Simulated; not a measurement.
# Br, PBE: a self-consistent calculation at fixed positions

Program: an electronic-structure code (development build), plane waves with its own PAW datasets. The system is an isolated atom, molecule or cluster in a periodic box.

## Input

Lengths are in Å, energies in eV and positions fractional. Keys for the starting density, mixing and convergence are left out.

```yaml
crystal:
  lattice:
    - [10.525004, 0.0, 0.0]
    - [0.0, 10.304992, 0.0]
    - [0.0, 0.0, 10.390806]
  atoms:
    - { symbol: Br, position: [0.5, 0.5, 0.5], spin: 1.0 }
kpoints:
  mp_grid: { grid: [1, 1, 1], shift: [0.0, 0.0, 0.0] }
magnetization:
  spin_polarized: true
scf:
  occupations: { method: gaussian, width: 0.0853 }
hamiltonian:
  pseudopotentials: { kind: paw }
  xc: pbe
basis:
  ecutwfc: 420
```

## Result

- Free energy: -2781.8077 eV per cell, -2781.8077 eV per atom (its zero depends on the PAW datasets)
- Energy extrapolated to zero smearing: -2781.7748 eV per cell
- Valence electrons: 7
- k-points at the start of the run: 1
- Spin: collinear
- Total spin moment of the cell: about 1.0 μB

Electrons near each atom are the smooth valence density's integral over a sphere (radii in Å: Br 1.40). The spheres may overlap, only waves up to 11 Å⁻¹ are summed, and the values aren't ionic charges. The spin moments are the program's own, from other spheres that don't overlap.

| Atom | Electrons | Spin moment, μB |
|---|---|---|
| Br 1 | 5.71 | 1.00 |

Long-wave Fourier components of the smooth valence density, as its integral over the cell times exp(-iG·r), in electrons:

| h k l | d, Å | Re | Im |
|---|---|---|---|
| 1 0 0 | 10.525 | -6.48 | 0.00 |
| 0 0 1 | 10.391 | -6.47 | 0.00 |
| 0 1 0 | 10.305 | -6.46 | 0.00 |
| 1 0 1 | 7.394 | 5.99 | 0.00 |
| 1 0 -1 | 7.394 | 5.99 | 0.00 |
| 1 1 0 | 7.363 | 5.98 | 0.00 |
| 1 -1 0 | 7.363 | 5.98 | 0.00 |
| 0 1 1 | 7.317 | 5.97 | 0.00 |
| 0 1 -1 | 7.317 | 5.97 | 0.00 |
| 1 1 1 | 6.008 | -5.54 | 0.00 |
| 1 1 -1 | 6.008 | -5.54 | 0.00 |
| 1 -1 1 | 6.008 | -5.54 | 0.00 |
| 1 -1 -1 | 6.008 | -5.54 | 0.00 |
| 2 0 0 | 5.263 | 5.16 | 0.00 |

This state isn't known to be the ground state.
